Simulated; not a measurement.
# Au6Pb6K2, r2SCAN: a self-consistent calculation at fixed positions

Program: an electronic-structure code (development build), plane waves with its own PAW datasets. The cell is a slab in vacuum. It was generated, and needn't be a real material.

## Input

Lengths are in Å, energies in eV and positions fractional. Keys for the starting density, mixing and convergence are left out.

```yaml
crystal:
  lattice:
    - [7.869915, 0.0, 0.0]
    - [-0.011366, 9.453152, 0.0]
    - [0.0, 0.0, 15.820707]
  atoms:
    - { symbol: Au, position: [0.252965, 0.077778, 0.079582] }
    - { symbol: Au, position: [0.753778, 0.933371, 0.222016] }
    - { symbol: Au, position: [0.536913, 0.578448, 0.071019] }
    - { symbol: Au, position: [0.963235, 0.590992, 0.078218] }
    - { symbol: Au, position: [0.452145, 0.419921, 0.225341] }
    - { symbol: Au, position: [0.045996, 0.423132, 0.222987] }
    - { symbol: Pb, position: [0.243676, 0.388804, 0.072474] }
    - { symbol: Pb, position: [0.746876, 0.616502, 0.225098] }
    - { symbol: Pb, position: [0.547659, 0.885118, 0.07416] }
    - { symbol: Pb, position: [0.962287, 0.886107, 0.080559] }
    - { symbol: Pb, position: [0.454371, 0.125672, 0.227764] }
    - { symbol: Pb, position: [0.053174, 0.122802, 0.222184] }
    - { symbol: K, position: [0.752266, 0.263524, 0.079566] }
    - { symbol: K, position: [0.254537, 0.745893, 0.222993] }
kpoints:
  mp_grid: { grid: [3, 2, 1], shift: [0.0, 0.5, 0.0] }
magnetization:
  spin_polarized: false
scf:
  occupations: { method: fermi_dirac }
  lower_state_search: "off"
hamiltonian:
  pseudopotentials: { kind: paw }
  xc: r2scan
basis:
  ecutwfc: 500
```

## Result

- Free energy: -153589.0132 eV per cell, -10970.6438 eV per atom (its zero depends on the PAW datasets)
- Energy extrapolated to zero smearing: -153588.8727 eV per cell
- Valence electrons: 216
- k-points at the start of the run: 3
- Spin: not polarised

Electrons near each atom are the smooth valence density's integral over a sphere (radii in Å: Au 1.40, Pb 1.40, K 1.40). The spheres may overlap, only waves up to 11 Å⁻¹ are summed, and the values aren't ionic charges.

| Atom | Electrons |
|---|---|
| Au 1 | 17.86 |
| Au 2 | 17.84 |
| Au 3 | 17.79 |
| Au 4 | 17.83 |
| Au 5 | 17.81 |
| Au 6 | 17.82 |
| Pb 7 | 11.98 |
| Pb 8 | 11.95 |
| Pb 9 | 11.99 |
| Pb 10 | 12.04 |
| Pb 11 | 12.02 |
| Pb 12 | 12.04 |
| K 13 | 7.82 |
| K 14 | 7.82 |

Long-wave Fourier components of the smooth valence density, as its integral over the cell times exp(-iG·r), in electrons:

| h k l | d, Å | Re | Im |
|---|---|---|---|
| 0 0 1 | 15.821 | 111 | -153 |
| 0 1 0 | 9.453 | -13.0 | -0.74 |
| 0 1 1 | 8.115 | -13.3 | 16.3 |
| 0 1 -1 | 8.115 | -0.44 | -0.81 |
| 0 0 2 | 7.910 | -36.8 | -112 |
| 1 0 0 | 7.870 | 0.31 | -3.16 |
| 1 0 1 | 7.046 | 1.40 | -6.88 |
| 1 0 -1 | 7.046 | -0.43 | -4.81 |
| 0 1 2 | 6.067 | 6.05 | 21.4 |
| 0 1 -2 | 6.067 | -3.55 | 10.3 |
| 1 -1 0 | 6.052 | 33.5 | 0.62 |
| 1 1 0 | 6.045 | -32.3 | 3.13 |
| 1 -1 1 | 5.652 | 21.5 | -29.1 |
| 1 -1 -1 | 5.652 | 12.6 | 17.9 |

This state isn't known to be the ground state.
